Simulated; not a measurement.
# Tl2S4Cr2, r2SCAN with spin-orbit coupling: a self-consistent calculation at fixed positions

Program: an electronic-structure code (development build), plane waves with its own PAW datasets. The cell matches entry 1530653 of the Crystallography Open Database, at 1.028 times its volume per atom.

## Input

Lengths are in Å, energies in eV and positions fractional. Keys for the starting density, mixing and convergence are left out.

```yaml
crystal:
  lattice:
    - [1.78564, 1.030937, 7.3754]
    - [-1.78564, 3.092821, 0.0]
    - [5.35692, -1.030937, -7.3754]
  atoms:
    - { symbol: Tl, position: [0.3334, 0.8333, 0.8333] }
    - { symbol: Tl, position: [0.8334, 0.8333, 0.3333] }
    - { symbol: S, position: [0.28, 0.61, 0.11] }
    - { symbol: S, position: [0.78, 0.61, 0.61] }
    - { symbol: Cr, position: [0.0, 0.0, 0.0], spin: 3, spin_axis: [0.58395, -0.11238, -0.80398] }
    - { symbol: Cr, position: [0.5, 0.0, 0.5], spin: 3, spin_axis: [0.58395, -0.11238, -0.80398] }
    - { symbol: S, position: [0.22, 0.39, 0.39] }
    - { symbol: S, position: [0.72, 0.39, 0.89] }
kpoints:
  mp_grid: { grid: [4, 6, 3], shift: [0.5, 0.0, 0.5] }
magnetization:
  noncollinear: true
  spin_orbit: true
scf:
  occupations: { method: fermi_dirac }
hamiltonian:
  pseudopotentials: { kind: paw_fr }
  xc: r2scan
basis:
  ecutwfc: 500
```

## Result

- Free energy: -33243.3033 eV per cell, -4155.4129 eV per atom (its zero depends on the PAW datasets)
- Energy extrapolated to zero smearing: -33243.2910 eV per cell
- Valence electrons: 78
- k-points at the start of the run: 72
- Spin: spinor wavefunctions
- Total spin moment of the cell: about (3.5, -0.7, -4.8) μB

Electrons near each atom are the smooth valence density's integral over a sphere (radii in Å: Tl 1.40, S 1.32, Cr 1.40). The spheres may overlap, only waves up to 11 Å⁻¹ are summed, and the values aren't ionic charges. The spin moments are the program's own, under a smooth weight round each atom that overlaps its neighbours', so an atom can show some of a neighbour's spin and they needn't add up to the total.

| Atom | Electrons | Spin moment (x, y, z), μB |
|---|---|---|
| Tl 1 | 11.18 | 0.00, 0.00, 0.00 |
| Tl 2 | 11.18 | 0.00, 0.00, 0.00 |
| S 3 | 5.44 | 0.00, 0.00, -0.01 |
| S 4 | 5.44 | 0.00, 0.00, -0.01 |
| Cr 5 | 13.38 | 1.58, -0.30, -2.18 |
| Cr 6 | 13.38 | 1.58, -0.30, -2.18 |
| S 7 | 5.44 | 0.01, 0.00, -0.01 |
| S 8 | 5.44 | 0.01, 0.00, -0.01 |

Long-wave Fourier components of the smooth valence density, as the integral over the cell of the density times exp(-iG·r), in electrons:

| h k l | d, Å | Re | Im |
|---|---|---|---|
| 1 0 -1 | 7.375 | 13.1 | 0.02 |
| 2 0 -2 | 3.688 | 29.9 | -0.03 |
| 0 1 0 | 3.063 | 17.5 | 12.3 |
| 1 0 1 | 3.063 | 17.5 | -12.3 |
| 0 1 -2 | 3.063 | 17.5 | -12.3 |
| 1 1 -1 | 2.979 | 13.7 | -11.9 |
| 0 0 2 | 2.979 | 13.7 | 11.9 |
| 1 -1 1 | 2.979 | 13.7 | -11.9 |
| 1 -1 -1 | 2.700 | 3.20 | 10.7 |
| 2 0 0 | 2.700 | 3.20 | 10.7 |
| 1 1 -3 | 2.700 | 3.20 | 10.7 |
| 1 0 -3 | 2.535 | 29.2 | 9.83 |
| 2 -1 0 | 2.535 | 29.2 | 9.83 |
| 2 1 -2 | 2.535 | 29.2 | 9.83 |

This state isn't known to be the ground state.
